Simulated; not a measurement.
# Fe2Se2, PBE: a self-consistent calculation at fixed positions

Program: an electronic-structure code (development build), plane waves with its own PAW datasets. The cell is a known structure type with other elements put in, at an estimated volume. It was generated, and needn't be a real material.

## Input

Lengths are in Å, energies in eV and positions fractional. Keys for the starting density, mixing and convergence are left out.

```yaml
crystal:
  lattice:
    - [5.45874532, 2.72937266, 2.72937266]
    - [2.72937266, 5.45874532, 2.72937266]
    - [2.72937266, 2.72937266, 5.45874532]
  atoms:
    - { symbol: Fe, position: [0.0, 0.0, 0.0], spin: 4.0 }
    - { symbol: Fe, position: [0.5, 0.5, 0.5], spin: 4.0 }
    - { symbol: Se, position: [0.25, 0.25, 0.25] }
    - { symbol: Se, position: [0.75, 0.75, 0.75] }
kpoints:
  mp_grid: { grid: [6, 6, 6], shift: [0.5, 0.5, 0.5] }
magnetization:
  spin_polarized: true
scf:
  occupations: { method: fermi_dirac, width: 0.0341 }
hamiltonian:
  pseudopotentials: { kind: paw }
  xc: pbe
basis:
  ecutwfc: 420
```

## Result

- Free energy: -19898.6396 eV per cell, -4974.6599 eV per atom (its zero depends on the PAW datasets)
- Energy extrapolated to zero smearing: -19898.6271 eV per cell
- Valence electrons: 64
- k-points at the start of the run: 108 (the crystal's symmetry wasn't imposed)
- Spin: collinear
- Total spin moment of the cell: about 0.0 μB

Electrons near each atom are the smooth valence density's integral over a sphere (radii in Å: Fe 1.40, Se 1.40). The spheres may overlap, only waves up to 11 Å⁻¹ are summed, and the values aren't ionic charges. The spin moments are the program's own, from other spheres that don't overlap.

| Atom | Electrons | Spin moment, μB |
|---|---|---|
| Fe 1 | 14.98 | 3.28 |
| Fe 2 | 14.98 | -3.28 |
| Se 3 | 15.04 | 0.00 |
| Se 4 | 15.04 | 0.00 |

Long-wave Fourier components of the smooth valence density, as the integral over the cell of the density times exp(-iG·r), in electrons:

| h k l | d, Å | Re | Im |
|---|---|---|---|
| 1 0 1 | 3.152 | 0.81 | 0.00 |
| 1 1 0 | 3.152 | 0.81 | 0.00 |
| 0 1 1 | 3.152 | 0.81 | 0.00 |
| 2 2 2 | 3.152 | 0.80 | 0.00 |
| 1 1 2 | 2.729 | 41.7 | 0.00 |
| 1 2 1 | 2.729 | 41.7 | 0.00 |
| 2 1 1 | 2.729 | 41.7 | 0.00 |
| 0 1 -1 | 1.930 | 31.3 | 0.00 |
| 1 0 -1 | 1.930 | 31.3 | 0.00 |
| 2 3 3 | 1.930 | 31.3 | 0.00 |
| 3 2 3 | 1.930 | 31.3 | 0.00 |
| 1 -1 0 | 1.930 | 31.3 | 0.00 |
| 3 3 2 | 1.930 | 31.3 | 0.00 |
| 1 2 3 | 1.646 | 1.18 | 0.00 |

This state isn't known to be the ground state.
